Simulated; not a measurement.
# NaRhRb2F6, a composed functional: a self-consistent calculation at fixed positions

Program: an electronic-structure code (development build), plane waves with its own PAW datasets. The cell is strained, with displaced atoms. It was generated, and needn't be a real material.

## Input

Lengths are in Å, energies in eV and positions fractional. Keys for the starting density, mixing and convergence are left out.

```yaml
crystal:
  lattice:
    - [0.068407, 4.322712, 4.28192]
    - [4.387763, 0.031412, 4.318915]
    - [4.357865, 4.329808, 0.06131]
  atoms:
    - { symbol: Na, position: [0.500073, 0.496808, 0.498027] }
    - { symbol: Rh, position: [0.997828, 0.003142, 0.997533] }
    - { symbol: Rb, position: [0.247395, 0.250091, 0.246675] }
    - { symbol: Rb, position: [0.748018, 0.761598, 0.741463] }
    - { symbol: F, position: [0.764457, 0.235211, 0.239942] }
    - { symbol: F, position: [0.22725, 0.769899, 0.240948] }
    - { symbol: F, position: [0.234858, 0.760445, 0.769364] }
    - { symbol: F, position: [0.767881, 0.235424, 0.764063] }
    - { symbol: F, position: [0.23367, 0.241908, 0.762383] }
    - { symbol: F, position: [0.769435, 0.765016, 0.239752] }
kpoints:
  mp_grid: { grid: [2, 2, 2], shift: [0, 0, 0] }
magnetization:
  spin_polarized: false
scf:
  occupations: { method: fermi_dirac, width: 0.1319 }
hamiltonian:
  pseudopotentials: { kind: paw }
  xc:
    exchange: hjs_pbesol
    correlation: pbesol
    exx: { coeff: 0.228, omega: 0.195 }
basis:
  ecutwfc: 420
```

## Result

The hybrid ran on the mesh above. Its free energy and density were then corrected to a 4×4×4 mesh, by adding the change that a PBEsol run showed between the two meshes.

- Free energy: -19122.1767 eV per cell, -1912.2177 eV per atom (its zero depends on the PAW datasets)
- Valence electrons: 86
- k-points at the start of the run: 8
- Spin: not polarised

Electrons near each atom are the smooth valence density's integral over a sphere (radii in Å: Na 1.40, Rh 1.40, Rb 1.40, F 0.96). The spheres may overlap, only waves up to 11 Å⁻¹ are summed, and the values aren't ionic charges.

| Atom | Electrons |
|---|---|
| Na 1 | 8.41 |
| Rh 2 | 16.34 |
| Rb 3 | 7.45 |
| Rb 4 | 7.45 |
| F 5 | 6.71 |
| F 6 | 6.71 |
| F 7 | 6.71 |
| F 8 | 6.72 |
| F 9 | 6.72 |
| F 10 | 6.72 |

Long-wave Fourier components of the smooth valence density, as its integral over the cell times exp(-iG·r), in electrons:

| h k l | d, Å | Re | Im |
|---|---|---|---|
| 1 1 1 | 5.034 | 9.55 | -0.23 |
| 0 1 0 | 4.986 | 9.94 | -0.48 |
| 0 0 1 | 4.939 | 8.91 | 0.05 |
| 1 0 0 | 4.929 | 10.4 | 0.19 |
| 0 1 1 | 4.338 | 21.5 | -0.40 |
| 1 0 1 | 4.310 | 21.6 | -0.69 |
| 1 1 0 | 4.269 | 21.5 | 0.91 |
| 1 2 1 | 3.078 | 15.1 | 0.34 |
| 1 1 2 | 3.071 | 15.1 | 1.35 |
| 1 -1 0 | 3.044 | 15.1 | 0.56 |
| 2 1 1 | 3.042 | 15.2 | 1.13 |
| 0 1 -1 | 3.025 | 14.8 | -0.29 |
| 1 0 -1 | 3.009 | 14.8 | -0.26 |
| 1 2 2 | 2.635 | 2.59 | -0.39 |

This state isn't known to be the ground state.
